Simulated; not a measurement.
# Al2Y3Ge2Ni, PBE: a self-consistent calculation at fixed positions

Program: an electronic-structure code (development build), plane waves with its own PAW datasets. The cell is a crystal's, with a point defect. It was generated, and needn't be a real material.

## Input

Lengths are in Å, energies in eV and positions fractional. Keys for the starting density, mixing and convergence are left out.

```yaml
crystal:
  lattice:
    - [3.477924, 6.066681, 0.00396]
    - [-3.520074, 6.091016, -0.001795]
    - [0.003443, 0.000748, 4.216781]
  atoms:
    - { symbol: Al, position: [0.790641, 0.974751, 0.521084] }
    - { symbol: Al, position: [0.992799, 0.213365, 0.470937] }
    - { symbol: "Y", position: [0.604834, 0.407349, 0.975082] }
    - { symbol: "Y", position: [0.409907, 0.980381, 0.991676] }
    - { symbol: "Y", position: [0.973606, 0.613938, 0.977641] }
    - { symbol: Ge, position: [0.341249, 0.329601, 0.501292] }
    - { symbol: Ge, position: [0.669428, 0.668469, 0.484168] }
    - { symbol: Ni, position: [0.983593, 0.992998, 0.988705] }
kpoints:
  mp_grid: { grid: [3, 3, 4], shift: [0.0, 0.5, 0.0] }
magnetization:
  spin_polarized: false
scf:
  occupations: { method: fermi_dirac }
  lower_state_search: "off"
hamiltonian:
  pseudopotentials: { kind: paw }
  xc: pbe
basis:
  ecutwfc: 420
```

## Result

- Free energy: -27055.2325 eV per cell, -3381.9041 eV per atom (its zero depends on the PAW datasets)
- Energy extrapolated to zero smearing: -27055.1606 eV per cell
- Valence electrons: 85
- k-points at the start of the run: 19
- Spin: not polarised

Electrons near each atom are the smooth valence density's integral over a sphere (radii in Å: Al 1.40, Y 1.40, Ge 1.40, Ni 1.38). The spheres may overlap, only waves up to 11 Å⁻¹ are summed, and the values aren't ionic charges.

| Atom | Electrons |
|---|---|
| Al 1 | 2.14 |
| Al 2 | 2.01 |
| Y 3 | 8.90 |
| Y 4 | 8.85 |
| Y 5 | 8.94 |
| Ge 6 | 12.91 |
| Ge 7 | 13.14 |
| Ni 8 | 17.62 |

Long-wave Fourier components of the smooth valence density, as its integral over the cell times exp(-iG·r), in electrons:

| h k l | d, Å | Re | Im |
|---|---|---|---|
| 0 1 0 | 6.083 | 1.69 | 1.05 |
| 1 1 0 | 6.079 | -0.87 | 1.23 |
| 1 0 0 | 6.047 | 0.52 | 6.34 |
| 0 0 1 | 4.217 | 11.5 | 2.53 |
| 1 2 0 | 3.518 | 26.9 | -10.6 |
| 1 -1 0 | 3.499 | 28.7 | -11.5 |
| 2 1 0 | 3.496 | 26.4 | 14.0 |
| 0 1 -1 | 3.468 | 19.4 | 2.22 |
| 1 1 1 | 3.465 | 19.0 | 2.06 |
| 1 1 -1 | 3.464 | 22.1 | -0.86 |
| 0 1 1 | 3.464 | 20.8 | 3.13 |
| 1 0 1 | 3.461 | 20.4 | 3.09 |
| 1 0 -1 | 3.456 | 20.1 | 0.70 |
| 0 2 0 | 3.042 | 11.1 | 1.86 |

This state isn't known to be the ground state.
